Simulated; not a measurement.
# Tm3Ni6Ge6, PBE: a self-consistent calculation at fixed positions

Program: an electronic-structure code (development build), plane waves with its own PAW datasets. The cell is a slab in vacuum. It was generated, and needn't be a real material.

## Input

Lengths are in Å, energies in eV and positions fractional. Keys for the starting density, mixing and convergence are left out.

```yaml
crystal:
  lattice:
    - [3.941887, 0.0, 0.0]
    - [1.965202, -5.272831, 0.0]
    - [0.0, 0.0, 21.055084]
  atoms:
    - { symbol: Tm, position: [0.930285, 0.140452, 0.088363] }
    - { symbol: Tm, position: [0.839326, 0.392273, 0.254469] }
    - { symbol: Tm, position: [0.750715, 0.705428, 0.416074] }
    - { symbol: Ni, position: [0.655643, 0.692282, 0.129295] }
    - { symbol: Ni, position: [0.49468, 0.047668, 0.297113] }
    - { symbol: Ni, position: [0.478255, 0.272867, 0.46271] }
    - { symbol: Ni, position: [0.280117, 0.562104, 0.042389] }
    - { symbol: Ni, position: [0.106776, 0.865939, 0.215445] }
    - { symbol: Ni, position: [0.931228, 0.185739, 0.369856] }
    - { symbol: Ge, position: [0.297827, 0.47619, 0.153401] }
    - { symbol: Ge, position: [0.121798, 0.758654, 0.309135] }
    - { symbol: Ge, position: [0.079604, 0.087689, 0.48818] }
    - { symbol: Ge, position: [0.559494, 0.787651, 0.011736] }
    - { symbol: Ge, position: [0.52718, 0.021325, 0.204461] }
    - { symbol: Ge, position: [0.367683, 0.35152, 0.360523] }
kpoints:
  mp_grid: { grid: [5, 4, 1], shift: [0.5, 0.0, 0.0] }
magnetization:
  spin_polarized: false
scf:
  occupations: { method: fermi_dirac }
  lower_state_search: "off"
hamiltonian:
  pseudopotentials: { kind: paw }
  xc: pbe
basis:
  ecutwfc: 420
```

## Result

- Free energy: -99543.3242 eV per cell, -6636.2216 eV per atom (its zero depends on the PAW datasets)
- Energy extrapolated to zero smearing: -99542.6706 eV per cell
- Valence electrons: 261
- k-points at the start of the run: 11
- Spin: not polarised

Electrons near each atom are the smooth valence density's integral over a sphere (radii in Å: Tm 1.40, Ni 1.38, Ge 1.40). The spheres may overlap, only waves up to 11 Å⁻¹ are summed, and the values aren't ionic charges.

| Atom | Electrons |
|---|---|
| Tm 1 | 20.88 |
| Tm 2 | 21.05 |
| Tm 3 | 20.92 |
| Ni 4 | 17.93 |
| Ni 5 | 18.62 |
| Ni 6 | 17.89 |
| Ni 7 | 17.78 |
| Ni 8 | 18.52 |
| Ni 9 | 18.23 |
| Ge 10 | 13.39 |
| Ge 11 | 13.60 |
| Ge 12 | 12.96 |
| Ge 13 | 13.07 |
| Ge 14 | 14.13 |
| Ge 15 | 14.08 |

Long-wave Fourier components of the smooth valence density, as its integral over the cell times exp(-iG·r), in electrons:

| h k l | d, Å | Re | Im |
|---|---|---|---|
| 0 0 1 | 21.055 | -4.49 | -166 |
| 0 0 2 | 10.527 | -4.95 | 4.55 |
| 0 0 3 | 7.018 | 2.53 | -42.7 |
| 0 1 0 | 5.273 | 7.88 | -6.68 |
| 0 0 4 | 5.264 | 7.97 | -2.49 |
| 0 1 1 | 5.115 | -17.9 | 28.1 |
| 0 1 -1 | 5.115 | -9.03 | 43.3 |
| 0 1 2 | 4.715 | 8.54 | 4.40 |
| 0 1 -2 | 4.715 | -31.8 | -5.99 |
| 0 1 3 | 4.216 | -10.7 | 24.4 |
| 0 1 -3 | 4.216 | -2.13 | -13.5 |
| 0 0 5 | 4.211 | -2.82 | -31.4 |
| 0 1 4 | 3.725 | 4.56 | 0.49 |
| 0 1 -4 | 3.725 | 26.0 | 3.81 |

This state isn't known to be the ground state.
